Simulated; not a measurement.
# In2Bi4S8Cl2, a composed functional: a self-consistent calculation at fixed positions

Program: an electronic-structure code (development build), plane waves with its own PAW datasets. The cell is a known structure type with other elements put in, at an estimated volume. It was generated, and needn't be a real material.

## Input

Lengths are in Å, energies in eV and positions fractional. Keys for the starting density, mixing and convergence are left out.

```yaml
crystal:
  lattice:
    - [0.0, 3.999827, 0.0]
    - [10.126932, -1.999914, 0.0]
    - [-4.641938, 1.999914, -10.250942]
  atoms:
    - { symbol: In, position: [0.8375, 0.1126, 0.4376] }
    - { symbol: In, position: [0.1625, 0.8874, 0.5624] }
    - { symbol: Bi, position: [0.20117, 0.30474, 0.9024] }
    - { symbol: Bi, position: [0.79883, 0.69526, 0.0976] }
    - { symbol: Bi, position: [0.5478, 0.3252, 0.2296] }
    - { symbol: Bi, position: [0.4522, 0.6748, 0.7704] }
    - { symbol: S, position: [0.2851, 0.9169, 0.3467] }
    - { symbol: S, position: [0.7149, 0.0831, 0.6533] }
    - { symbol: S, position: [0.5941, 0.1646, 0.9764] }
    - { symbol: S, position: [0.4059, 0.8354, 0.0236] }
    - { symbol: S, position: [0.1784, 0.5019, 0.1451] }
    - { symbol: S, position: [0.8216, 0.4981, 0.8549] }
    - { symbol: S, position: [0.9592, 0.1366, 0.2182] }
    - { symbol: S, position: [0.0408, 0.8634, 0.7818] }
    - { symbol: Cl, position: [0.3964, 0.3278, 0.535] }
    - { symbol: Cl, position: [0.6036, 0.6722, 0.465] }
kpoints:
  mp_grid: { grid: [5, 2, 2], shift: [0.0, 0.0, 0.0] }
magnetization:
  spin_polarized: false
scf:
  occupations: { method: fermi_dirac }
  lower_state_search: "off"
hamiltonian:
  pseudopotentials: { kind: paw }
  xc:
    exchange: { pbe: { weight: 1.0, kappa: 1.025, mu: 0.2692 } }
    correlation: lyp
basis:
  ecutwfc: 420
```

## Result

- Free energy: -70690.5591 eV per cell, -4418.1599 eV per atom (its zero depends on the PAW datasets)
- Energy extrapolated to zero smearing: -70690.5590 eV per cell
- Valence electrons: 148
- k-points at the start of the run: 12
- Spin: not polarised

Electrons near each atom are the smooth valence density's integral over a sphere (radii in Å: In 1.40, Bi 1.40, S 1.32, Cl 1.28). The spheres may overlap, only waves up to 11 Å⁻¹ are summed, and the values aren't ionic charges.

| Atom | Electrons |
|---|---|
| In 1 | 11.32 |
| In 2 | 11.32 |
| Bi 3 | 12.63 |
| Bi 4 | 12.63 |
| Bi 5 | 12.64 |
| Bi 6 | 12.64 |
| S 7 | 5.30 |
| S 8 | 5.30 |
| S 9 | 5.26 |
| S 10 | 5.26 |
| S 11 | 5.30 |
| S 12 | 5.30 |
| S 13 | 5.27 |
| S 14 | 5.27 |
| Cl 15 | 6.19 |
| Cl 16 | 6.19 |

Long-wave Fourier components of the smooth valence density, as its integral over the cell times exp(-iG·r), in electrons:

| h k l | d, Å | Re | Im |
|---|---|---|---|
| 0 0 1 | 10.251 | 4.69 | 0.00 |
| 0 1 0 | 9.225 | 1.83 | 0.00 |
| 0 1 -1 | 8.929 | -10.3 | 0.00 |
| 0 1 1 | 5.774 | -35.7 | 0.00 |
| 0 1 -2 | 5.558 | -3.57 | 0.00 |
| 0 0 2 | 5.125 | 5.19 | 0.00 |
| 0 2 -1 | 5.059 | -13.5 | 0.00 |
| 0 2 0 | 4.613 | -24.8 | 0.00 |
| 0 2 -2 | 4.465 | -3.51 | 0.00 |
| 1 -1 1 | 3.903 | -8.28 | 0.00 |
| 1 0 0 | 3.903 | -8.28 | 0.00 |
| 0 1 2 | 3.856 | 24.8 | 0.00 |
| 1 0 1 | 3.780 | 12.7 | 0.00 |
| 1 -1 0 | 3.780 | 12.7 | 0.00 |

This state isn't known to be the ground state.
